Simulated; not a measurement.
# NiNa6Ba, r2SCAN: a self-consistent calculation at fixed positions

Program: an electronic-structure code (development build), plane waves with its own PAW datasets. The cell is a known structure type with other elements put in, then strained and with its atoms displaced. It was generated, and needn't be a real material.

## Input

Lengths are in Å, energies in eV and positions fractional. Keys for the starting density, mixing and convergence are left out.

```yaml
crystal:
  lattice:
    - [4.296336, 2.491999, 2.859329]
    - [-4.443351, 2.696405, 2.903511]
    - [0.103513, -5.141485, 2.840163]
  atoms:
    - { symbol: Ni, position: [0.002795, 0.009242, 0.989545] }
    - { symbol: Na, position: [0.23976, 0.328265, 0.922044] }
    - { symbol: Na, position: [0.944675, 0.253714, 0.33665] }
    - { symbol: Na, position: [0.32316, 0.945744, 0.232337] }
    - { symbol: Na, position: [0.773464, 0.696748, 0.069109] }
    - { symbol: Na, position: [0.068245, 0.755237, 0.668502] }
    - { symbol: Na, position: [0.685484, 0.062543, 0.768466] }
    - { symbol: Ba, position: [0.502544, 0.51491, 0.50788] }
kpoints:
  mp_grid: { grid: [3, 3, 3], shift: [0.5, 0.5, 0.5] }
magnetization:
  spin_polarized: false
scf:
  occupations: { method: fermi_dirac }
  lower_state_search: "off"
hamiltonian:
  pseudopotentials: { kind: paw }
  xc: r2scan
basis:
  ecutwfc: 500
```

## Result

- Free energy: -20735.3788 eV per cell, -2591.9224 eV per atom (its zero depends on the PAW datasets)
- Energy extrapolated to zero smearing: -20735.3121 eV per cell
- Valence electrons: 82
- k-points at the start of the run: 14
- Spin: not polarised

Electrons near each atom are the smooth valence density's integral over a sphere (radii in Å: Ni 1.38, Na 1.40, Ba 1.40). The spheres may overlap, only waves up to 11 Å⁻¹ are summed, and the values aren't ionic charges.

| Atom | Electrons |
|---|---|
| Ni 1 | 17.68 |
| Na 2 | 8.48 |
| Na 3 | 8.48 |
| Na 4 | 8.50 |
| Na 5 | 8.50 |
| Na 6 | 8.52 |
| Na 7 | 8.58 |
| Ba 8 | 7.44 |

Long-wave Fourier components of the smooth valence density, as its integral over the cell times exp(-iG·r), in electrons:

| h k l | d, Å | Re | Im |
|---|---|---|---|
| 0 1 0 | 5.801 | 18.4 | -0.20 |
| 0 0 1 | 5.720 | 17.8 | 1.97 |
| 1 0 0 | 5.626 | 19.6 | -0.67 |
| 0 1 -1 | 4.530 | 19.3 | -1.04 |
| 1 -1 0 | 4.366 | 18.0 | 1.64 |
| 1 0 -1 | 4.351 | 17.0 | -0.79 |
| 1 1 0 | 3.775 | 10.6 | -0.34 |
| 1 0 1 | 3.740 | 11.8 | 0.83 |
| 0 1 1 | 3.731 | 14.5 | -0.21 |
| 1 1 -1 | 3.539 | 22.6 | -1.46 |
| 1 -1 1 | 3.518 | 21.2 | 1.59 |
| 1 -1 -1 | 3.425 | 24.3 | -0.79 |
| 0 2 0 | 2.901 | 4.55 | -0.55 |
| 1 1 1 | 2.867 | -28.2 | 3.35 |

This state isn't known to be the ground state.
